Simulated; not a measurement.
# ZnIO3, HSE06: a self-consistent calculation at fixed positions

Program: an electronic-structure code (development build), plane waves with its own PAW datasets. The cell is a known structure type with other elements put in, at an estimated volume. It was generated, and needn't be a real material.

## Input

Lengths are in Å, energies in eV and positions fractional. Keys for the starting density, mixing and convergence are left out.

```yaml
crystal:
  lattice:
    - [4.03033, 0.0, 0.0]
    - [0.0, 4.03033, 0.0]
    - [0.0, 0.0, 4.03033]
  atoms:
    - { symbol: Zn, position: [0.0, 0.0, 0.0] }
    - { symbol: I, position: [0.5, 0.5, 0.5] }
    - { symbol: O, position: [0.5, 0.5, 0.0] }
    - { symbol: O, position: [0.0, 0.5, 0.5] }
    - { symbol: O, position: [0.5, 0.0, 0.5] }
kpoints:
  mp_grid: { grid: [3, 3, 3], shift: [0, 0, 0] }
magnetization:
  spin_polarized: false
scf:
  occupations: { method: gaussian, width: 0.1368 }
hamiltonian:
  pseudopotentials: { kind: paw }
  xc: hse06
basis:
  ecutwfc: 420
```

## Result

The hybrid ran on the mesh above. Its free energy and density were then corrected to a 5×5×5 mesh, by adding the change that a PBE run showed between the two meshes.

- Free energy: -12528.9644 eV per cell, -2505.7929 eV per atom (its zero depends on the PAW datasets)
- Valence electrons: 47
- k-points at the start of the run: 4
- Spin: not polarised

Electrons near each atom are the smooth valence density's integral over a sphere (radii in Å: Zn 1.40, I 1.40, O 0.95). The spheres may overlap, only waves up to 11 Å⁻¹ are summed, and the values aren't ionic charges.

| Atom | Electrons |
|---|---|
| Zn 1 | 10.66 |
| I 2 | 15.51 |
| O 3 | 5.74 |
| O 4 | 5.74 |
| O 5 | 5.74 |

Long-wave Fourier components of the smooth valence density, as its integral over the cell times exp(-iG·r), in electrons:

| h k l | d, Å | Re | Im |
|---|---|---|---|
| 0 0 1 | 4.030 | -7.55 | 0.00 |
| 0 1 0 | 4.030 | -7.55 | 0.00 |
| 1 0 0 | 4.030 | -7.55 | 0.00 |
| 0 1 1 | 2.850 | 13.2 | 0.00 |
| 0 1 -1 | 2.850 | 13.2 | 0.00 |
| 1 0 1 | 2.850 | 13.2 | 0.00 |
| 1 0 -1 | 2.850 | 13.2 | 0.00 |
| 1 1 0 | 2.850 | 13.2 | 0.00 |
| 1 -1 0 | 2.850 | 13.2 | 0.00 |
| 1 1 1 | 2.327 | 10.4 | 0.00 |
| 1 1 -1 | 2.327 | 10.4 | 0.00 |
| 1 -1 1 | 2.327 | 10.4 | 0.00 |
| 1 -1 -1 | 2.327 | 10.4 | 0.00 |
| 0 0 2 | 2.015 | 22.3 | 0.00 |

This state isn't known to be the ground state.
